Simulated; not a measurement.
# Se4Be4K4, r2SCAN: a self-consistent calculation at fixed positions

Program: an electronic-structure code (development build), plane waves with its own PAW datasets. The cell is a known structure type with other elements put in, then strained and with its atoms displaced. It was generated, and needn't be a real material.

## Input

Lengths are in Å, energies in eV and positions fractional. Keys for the starting density, mixing and convergence are left out.

```yaml
crystal:
  lattice:
    - [7.75738, -0.01603, -0.016963]
    - [-0.009577, 4.642941, 0.021793]
    - [-0.018201, 0.03914, 8.546064]
  atoms:
    - { symbol: Se, position: [0.246175, 0.231368, 0.381215] }
    - { symbol: Se, position: [0.265897, 0.75705, 0.896041] }
    - { symbol: Se, position: [0.704954, 0.242512, 0.104095] }
    - { symbol: Se, position: [0.744216, 0.800704, 0.615658] }
    - { symbol: Be, position: [0.342582, 0.185419, 0.063283] }
    - { symbol: Be, position: [0.191631, 0.770321, 0.559074] }
    - { symbol: Be, position: [0.855317, 0.225169, 0.41107] }
    - { symbol: Be, position: [0.654704, 0.730627, 0.943622] }
    - { symbol: K, position: [0.483356, 0.262349, 0.697695] }
    - { symbol: K, position: [0.029076, 0.732141, 0.205488] }
    - { symbol: K, position: [0.98197, 0.271846, 0.784383] }
    - { symbol: K, position: [0.51064, 0.774572, 0.329079] }
kpoints:
  mp_grid: { grid: [3, 4, 2], shift: [0.5, 0.5, 0.5] }
magnetization:
  spin_polarized: false
scf:
  occupations: { method: cold, width: 0.0155 }
  lower_state_search: "off"
hamiltonian:
  pseudopotentials: { kind: paw }
  xc: r2scan
basis:
  ecutwfc: 500
```

## Result

- Free energy: -28456.2854 eV per cell, -2371.3571 eV per atom (its zero depends on the PAW datasets)
- Energy extrapolated to zero smearing: -28456.2854 eV per cell
- Valence electrons: 108
- k-points at the start of the run: 12
- Spin: not polarised

Electrons near each atom are the smooth valence density's integral over a sphere (radii in Å: Se 1.40, Be 1.31, K 1.40). The spheres may overlap, only waves up to 11 Å⁻¹ are summed, and the values aren't ionic charges.

| Atom | Electrons |
|---|---|
| Se 1 | 14.95 |
| Se 2 | 14.91 |
| Se 3 | 14.88 |
| Se 4 | 14.92 |
| Be 5 | 1.19 |
| Be 6 | 1.23 |
| Be 7 | 1.18 |
| Be 8 | 1.14 |
| K 9 | 7.89 |
| K 10 | 7.87 |
| K 11 | 7.85 |
| K 12 | 7.90 |

Long-wave Fourier components of the smooth valence density, as its integral over the cell times exp(-iG·r), in electrons:

| h k l | d, Å | Re | Im |
|---|---|---|---|
| 0 0 1 | 8.546 | -0.92 | 0.16 |
| 1 0 0 | 7.757 | -6.23 | -1.61 |
| 1 0 -1 | 5.756 | 5.78 | -1.02 |
| 1 0 1 | 5.732 | -0.25 | -0.09 |
| 0 1 0 | 4.643 | 6.48 | -0.44 |
| 0 0 2 | 4.273 | -8.28 | 0.90 |
| 0 1 1 | 4.096 | -14.3 | -0.35 |
| 0 1 -1 | 4.064 | 6.64 | -0.30 |
| 1 -1 0 | 3.991 | -3.45 | 1.04 |
| 1 1 0 | 3.977 | -1.28 | 3.60 |
| 2 0 0 | 3.879 | -25.9 | -5.88 |
| 1 0 -2 | 3.749 | -48.3 | -0.45 |
| 1 0 2 | 3.736 | 40.5 | 1.83 |
| 1 -1 -1 | 3.630 | -29.5 | -6.60 |

This state isn't known to be the ground state.
